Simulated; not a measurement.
# Ti2K2S4, r2SCAN: a self-consistent calculation at fixed positions

Program: an electronic-structure code (development build), plane waves with its own PAW datasets. The cell is a known structure type with other elements put in, at an estimated volume. It was generated, and needn't be a real material.

## Input

Lengths are in Å, energies in eV and positions fractional. Keys for the starting density, mixing and convergence are left out.

```yaml
crystal:
  lattice:
    - [3.58255562, 5.73097666, 0.0]
    - [3.58255562, -5.73097666, 0.0]
    - [2.15344937, 0.0, -5.0243703]
  atoms:
    - { symbol: Ti, position: [0.002, 0.998, 0.75] }
    - { symbol: Ti, position: [0.998, 0.002, 0.25] }
    - { symbol: K, position: [0.359, 0.641, 0.75] }
    - { symbol: K, position: [0.641, 0.359, 0.25] }
    - { symbol: S, position: [0.295, 0.077, 0.877] }
    - { symbol: S, position: [0.923, 0.705, 0.623] }
    - { symbol: S, position: [0.705, 0.923, 0.123] }
    - { symbol: S, position: [0.077, 0.295, 0.377] }
kpoints:
  mp_grid: { grid: [3, 3, 4], shift: [0.5, 0.5, 0.0] }
magnetization:
  spin_polarized: false
scf:
  occupations: { method: fermi_dirac }
  lower_state_search: "off"
hamiltonian:
  pseudopotentials: { kind: paw }
  xc: r2scan
basis:
  ecutwfc: 500
```

## Result

- Free energy: -11727.8194 eV per cell, -1465.9774 eV per atom (its zero depends on the PAW datasets)
- Energy extrapolated to zero smearing: -11727.7477 eV per cell
- Valence electrons: 66
- k-points at the start of the run: 14
- Spin: not polarised

Electrons near each atom are the smooth valence density's integral over a sphere (radii in Å: Ti 1.40, K 1.40, S 1.32). The spheres may overlap, only waves up to 11 Å⁻¹ are summed, and the values aren't ionic charges.

| Atom | Electrons |
|---|---|
| Ti 1 | 11.70 |
| Ti 2 | 11.70 |
| K 3 | 7.81 |
| K 4 | 7.81 |
| S 5 | 5.57 |
| S 6 | 5.57 |
| S 7 | 5.57 |
| S 8 | 5.57 |

Long-wave Fourier components of the smooth valence density, as the integral over the cell of the density times exp(-iG·r), in electrons:

| h k l | d, Å | Re | Im |
|---|---|---|---|
| 1 -1 0 | 5.731 | 21.3 | 0.00 |
| 0 1 0 | 5.710 | 17.0 | 0.00 |
| 1 0 0 | 5.710 | 17.0 | 0.00 |
| 0 1 1 | 4.639 | -6.29 | 0.00 |
| 1 0 1 | 4.639 | 6.29 | 0.00 |
| 1 -1 1 | 3.778 | -1.17 | 0.00 |
| 1 -1 -1 | 3.778 | 1.17 | 0.00 |
| 1 -2 0 | 3.305 | 23.1 | 0.00 |
| 2 -1 0 | 3.305 | 23.1 | 0.00 |
| 1 1 0 | 3.293 | 18.1 | 0.00 |
| 0 1 -1 | 3.260 | 15.8 | 0.00 |
| 1 0 -1 | 3.260 | -15.8 | 0.00 |
| 1 -2 -1 | 3.052 | -1.68 | 0.00 |
| 2 -1 1 | 3.052 | 1.68 | 0.00 |

This state isn't known to be the ground state.
